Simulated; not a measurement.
# Sr4Be2F4, HSE06: a self-consistent calculation at fixed positions

Program: an electronic-structure code (development build), plane waves with its own PAW datasets. The cell is a known structure type with other elements put in, at an estimated volume. It was generated, and needn't be a real material.

## Input

Lengths are in Å, energies in eV and positions fractional. Keys for the starting density, mixing and convergence are left out.

```yaml
crystal:
  lattice:
    - [3.990506, 0.0, 0.0]
    - [1.995253, -7.58626, 0.0]
    - [0.0, 0.0, -6.811208]
  atoms:
    - { symbol: Sr, position: [0.29708, 0.40584, 0.39476] }
    - { symbol: Sr, position: [0.70292, 0.59416, 0.89476] }
    - { symbol: Sr, position: [0.46603, 0.06794, 0.73448] }
    - { symbol: Sr, position: [0.53397, 0.93206, 0.23448] }
    - { symbol: Be, position: [0.09575, 0.8085, 0.57788] }
    - { symbol: Be, position: [0.90425, 0.1915, 0.07788] }
    - { symbol: F, position: [0.06294, 0.87412, 0.94128] }
    - { symbol: F, position: [0.93706, 0.12588, 0.44128] }
    - { symbol: F, position: [0.32509, 0.34982, 0.98596] }
    - { symbol: F, position: [0.67491, 0.65018, 0.48596] }
kpoints:
  mp_grid: { grid: [3, 1, 2], shift: [0, 0, 0] }
magnetization:
  spin_polarized: false
scf:
  occupations: { method: fermi_dirac, width: 0.0165 }
hamiltonian:
  pseudopotentials: { kind: paw }
  xc: hse06
basis:
  ecutwfc: 420
```

## Result

The hybrid ran on the mesh above. Its free energy and density were then corrected to a 5×3×3 mesh, by adding the change that a PBE run showed between the two meshes.

- Free energy: -17605.1736 eV per cell, -1760.5174 eV per atom (its zero depends on the PAW datasets)
- Valence electrons: 72
- k-points at the start of the run: 4
- Spin: not polarised

Electrons near each atom are the smooth valence density's integral over a sphere (radii in Å: Sr 1.40, Be 1.31, F 0.96). The spheres may overlap, only waves up to 11 Å⁻¹ are summed, and the values aren't ionic charges.

| Atom | Electrons |
|---|---|
| Sr 1 | 7.96 |
| Sr 2 | 7.96 |
| Sr 3 | 8.04 |
| Sr 4 | 8.04 |
| Be 5 | 1.39 |
| Be 6 | 1.39 |
| F 7 | 6.69 |
| F 8 | 6.69 |
| F 9 | 6.69 |
| F 10 | 6.69 |

Long-wave Fourier components of the smooth valence density, as its integral over the cell times exp(-iG·r), in electrons:

| h k l | d, Å | Re | Im |
|---|---|---|---|
| 0 1 0 | 7.586 | 4.13 | 0.00 |
| 0 1 1 | 5.068 | -2.47 | 2.74 |
| 0 1 -1 | 5.068 | 2.47 | 2.74 |
| 1 0 0 | 3.859 | -7.56 | 0.00 |
| 1 1 0 | 3.859 | -7.58 | 0.00 |
| 0 2 0 | 3.793 | 6.79 | 0.00 |
| 0 0 2 | 3.406 | 12.8 | 16.9 |
| 1 0 1 | 3.358 | -0.99 | -5.85 |
| 1 0 -1 | 3.358 | 0.99 | -5.85 |
| 1 1 1 | 3.358 | 0.99 | 5.83 |
| 1 1 -1 | 3.358 | -0.99 | 5.83 |
| 0 2 1 | 3.314 | 7.94 | 14.1 |
| 0 2 -1 | 3.314 | -7.94 | 14.1 |
| 1 2 0 | 3.133 | 14.9 | 0.00 |

This state isn't known to be the ground state.
